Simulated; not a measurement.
# C2SF6, a composed functional: a self-consistent calculation at fixed positions

Program: an electronic-structure code (development build), plane waves with its own PAW datasets. The system is an isolated atom, molecule or cluster in a periodic box.

## Input

Lengths are in Å, energies in eV and positions fractional. Keys for the starting density, mixing and convergence are left out.

```yaml
crystal:
  lattice:
    - [11.248254, 0.0, 0.0]
    - [0.0, 11.355916, 0.0]
    - [0.0, 0.0, 11.789451]
  atoms:
    - { symbol: C, position: [0.449777004, 0.450511326, 0.401693155] }
    - { symbol: S, position: [0.527248764, 0.431868987, 0.53732614] }
    - { symbol: C, position: [0.564492527, 0.583304913, 0.557069032] }
    - { symbol: F, position: [0.430180396, 0.34474472, 0.355625738] }
    - { symbol: F, position: [0.516996945, 0.513953198, 0.332067387] }
    - { symbol: F, position: [0.348044423, 0.506323806, 0.417903253] }
    - { symbol: F, position: [0.651955577, 0.611006949, 0.485425001] }
    - { symbol: F, position: [0.605113898, 0.602334338, 0.667932613] }
    - { symbol: F, position: [0.479457681, 0.65525528, 0.534335751] }
kpoints:
  mp_grid: { grid: [1, 1, 1], shift: [0, 0, 0] }
magnetization:
  spin_polarized: false
scf:
  occupations: { method: fermi_dirac }
hamiltonian:
  pseudopotentials: { kind: paw }
  xc:
    exchange: hjs_pbesol
    correlation: pbesol
    exx: { coeff: 0.201, omega: 0.24 }
basis:
  ecutwfc: 420
```

## Result

- Free energy: -6194.4284 eV per cell, -688.2698 eV per atom (its zero depends on the PAW datasets)
- Valence electrons: 56
- k-points at the start of the run: 1
- Spin: not polarised

Electrons near each atom are the smooth valence density's integral over a sphere (radii in Å: C 1.06, S 1.32, F 0.96). The spheres may overlap, only waves up to 11 Å⁻¹ are summed, and the values aren't ionic charges.

| Atom | Electrons |
|---|---|
| C 1 | 5.76 |
| S 2 | 5.72 |
| C 3 | 5.72 |
| F 4 | 6.87 |
| F 5 | 6.89 |
| F 6 | 6.89 |
| F 7 | 6.89 |
| F 8 | 6.81 |
| F 9 | 6.94 |

Long-wave Fourier components of the smooth valence density, as its integral over the cell times exp(-iG·r), in electrons:

| h k l | d, Å | Re | Im |
|---|---|---|---|
| 0 0 1 | 11.790 | -42.7 | -7.51 |
| 0 1 0 | 11.356 | -44.1 | 7.85 |
| 1 0 0 | 11.248 | -45.7 | 2.45 |
| 0 1 1 | 8.179 | 24.5 | -0.65 |
| 0 1 -1 | 8.179 | 42.2 | -14.4 |
| 1 0 1 | 8.138 | 25.8 | 4.66 |
| 1 0 -1 | 8.138 | 42.9 | -8.24 |
| 1 1 0 | 7.992 | 27.5 | -7.04 |
| 1 -1 0 | 7.992 | 43.9 | 3.72 |
| 1 1 1 | 6.615 | -6.34 | 0.61 |
| 1 1 -1 | 6.615 | -35.1 | 12.0 |
| 1 -1 1 | 6.615 | -33.2 | -10.4 |
| 1 -1 -1 | 6.615 | -31.4 | 1.63 |
| 0 0 2 | 5.895 | 15.1 | 9.18 |

This state isn't known to be the ground state.
